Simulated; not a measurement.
# Zr2N2Cl2, PBE: a self-consistent calculation at fixed positions

Program: an electronic-structure code (development build), plane waves with its own PAW datasets. The cell is a known structure type with other elements put in, at an estimated volume. It was generated, and needn't be a real material.

## Input

Lengths are in Å, energies in eV and positions fractional. Keys for the starting density, mixing and convergence are left out.

```yaml
crystal:
  lattice:
    - [3.953034, 0.0, 0.0]
    - [0.0, 3.439216, 0.0]
    - [0.0, 0.0, 8.356498]
  atoms:
    - { symbol: Zr, position: [0.0, 0.5, 0.095] }
    - { symbol: Zr, position: [0.5, 0.0, 0.905] }
    - { symbol: "N", position: [0.0, 0.0, 0.965] }
    - { symbol: "N", position: [0.5, 0.5, 0.035] }
    - { symbol: Cl, position: [0.0, 0.0, 0.35] }
    - { symbol: Cl, position: [0.5, 0.5, 0.65] }
kpoints:
  mp_grid: { grid: [5, 5, 2], shift: [0.0, 0.5, 0.0] }
magnetization:
  spin_polarized: false
scf:
  occupations: { method: fermi_dirac }
  lower_state_search: "off"
hamiltonian:
  pseudopotentials: { kind: paw }
  xc: pbe
basis:
  ecutwfc: 420
```

## Result

- Free energy: -11304.2529 eV per cell, -1884.0421 eV per atom (its zero depends on the PAW datasets)
- Energy extrapolated to zero smearing: -11304.2529 eV per cell
- Valence electrons: 48
- k-points at the start of the run: 18
- Spin: not polarised

Electrons near each atom are the smooth valence density's integral over a sphere (radii in Å: Zr 1.40, N 1.02, Cl 1.28). The spheres may overlap, only waves up to 11 Å⁻¹ are summed, and the values aren't ionic charges.

| Atom | Electrons |
|---|---|
| Zr 1 | 10.69 |
| Zr 2 | 10.69 |
| N 3 | 5.25 |
| N 4 | 5.25 |
| Cl 5 | 6.19 |
| Cl 6 | 6.19 |

Long-wave Fourier components of the smooth valence density, as its integral over the cell times exp(-iG·r), in electrons:

| h k l | d, Å | Re | Im |
|---|---|---|---|
| 0 0 1 | 8.357 | 19.4 | 0.00 |
| 0 0 2 | 4.178 | 10.5 | 0.00 |
| 1 0 1 | 3.573 | 0.00 | -13.1 |
| 1 0 -1 | 3.573 | 0.00 | 13.1 |
| 0 1 1 | 3.180 | 0.00 | 2.36 |
| 0 1 -1 | 3.180 | 0.00 | -2.36 |
| 1 0 2 | 2.872 | 0.00 | -1.41 |
| 1 0 -2 | 2.872 | 0.00 | 1.41 |
| 0 0 3 | 2.785 | 9.16 | 0.00 |
| 0 1 2 | 2.655 | 0.00 | 17.6 |
| 0 1 -2 | 2.655 | 0.00 | -17.6 |
| 1 1 0 | 2.595 | 1.87 | 0.00 |
| 1 -1 0 | 2.595 | 1.87 | 0.00 |
| 1 1 1 | 2.478 | -4.75 | 0.00 |

This state isn't known to be the ground state.
